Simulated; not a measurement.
# TiCl6Zr, r2SCAN with spin-orbit coupling: a self-consistent calculation at fixed positions

Program: an electronic-structure code (development build), plane waves with its own PAW datasets. The cell is a known structure type with other elements put in, then strained and with its atoms displaced. It was generated, and needn't be a real material.

## Input

Lengths are in Å, energies in eV and positions fractional. Keys for the starting density, mixing and convergence are left out.

```yaml
crystal:
  lattice:
    - [-0.029888, 5.217792, 5.219846]
    - [5.132312, -0.026722, 5.216681]
    - [5.050686, 5.133002, 0.054903]
  atoms:
    - { symbol: Ti, position: [0.530477, 0.483355, 0.537374], spin: 1, spin_axis: [0.01108, -0.92005, 0.39166] }
    - { symbol: Cl, position: [0.227352, 0.240895, 0.764705] }
    - { symbol: Cl, position: [0.818724, 0.72677, 0.222181] }
    - { symbol: Cl, position: [0.738481, 0.22941, 0.235874] }
    - { symbol: Cl, position: [0.223491, 0.754938, 0.744307] }
    - { symbol: Cl, position: [0.237022, 0.719852, 0.312883] }
    - { symbol: Cl, position: [0.773273, 0.264875, 0.721185] }
    - { symbol: Zr, position: [0.028078, 0.968353, 0.013735] }
kpoints:
  mp_grid: { grid: [3, 3, 3], shift: [0.0, 0.5, 0.0] }
magnetization:
  noncollinear: true
  spin_orbit: true
scf:
  occupations: { method: fermi_dirac }
hamiltonian:
  pseudopotentials: { kind: paw_fr }
  xc: r2scan
basis:
  ecutwfc: 500
```

## Result

- Free energy: -13206.5374 eV per cell, -1650.8172 eV per atom (its zero depends on the PAW datasets)
- Energy extrapolated to zero smearing: -13206.5190 eV per cell
- Valence electrons: 66
- k-points at the start of the run: 27
- Spin: spinor wavefunctions
- Total spin moment of the cell: about (0.0, -1.8, 0.8) μB

Electrons near each atom are the smooth valence density's integral over a sphere (radii in Å: Ti 1.40, Cl 1.28, Zr 1.40). The spheres may overlap, only waves up to 11 Å⁻¹ are summed, and the values aren't ionic charges. The spin moments are the program's own, under a smooth weight round each atom that overlaps its neighbours', so an atom can show some of a neighbour's spin and they needn't add up to the total.

| Atom | Electrons | Spin moment (x, y, z), μB |
|---|---|---|
| Ti 1 | 10.63 | 0.02, -1.29, 0.55 |
| Cl 2 | 6.24 | 0.00, -0.01, 0.00 |
| Cl 3 | 6.29 | 0.00, -0.01, 0.00 |
| Cl 4 | 6.23 | 0.00, -0.01, 0.00 |
| Cl 5 | 6.28 | 0.00, -0.01, 0.01 |
| Cl 6 | 6.21 | 0.00, 0.00, 0.00 |
| Cl 7 | 6.30 | 0.00, -0.03, 0.01 |
| Zr 8 | 9.80 | 0.00, -0.08, 0.03 |

Long-wave Fourier components of the smooth valence density, as its integral over the cell times exp(-iG·r), in electrons:

| h k l | d, Å | Re | Im |
|---|---|---|---|
| 1 0 0 | 6.005 | 4.60 | -0.19 |
| 0 1 0 | 6.001 | -2.04 | 0.66 |
| 1 1 1 | 5.958 | 1.42 | 2.72 |
| 0 0 1 | 5.875 | -1.90 | 1.94 |
| 1 1 0 | 5.190 | 29.3 | 1.89 |
| 1 0 1 | 5.188 | 28.2 | -3.88 |
| 0 1 1 | 5.105 | 28.8 | -0.65 |
| 2 1 1 | 3.690 | 5.42 | -0.48 |
| 1 -1 0 | 3.679 | 4.79 | -6.95 |
| 1 2 1 | 3.659 | 6.49 | -4.56 |
| 0 1 -1 | 3.648 | 6.41 | 2.90 |
| 1 0 -1 | 3.621 | 6.48 | 1.37 |
| 1 1 2 | 3.600 | 5.90 | -6.01 |
| 2 0 1 | 3.150 | 3.54 | 1.03 |

This state isn't known to be the ground state.
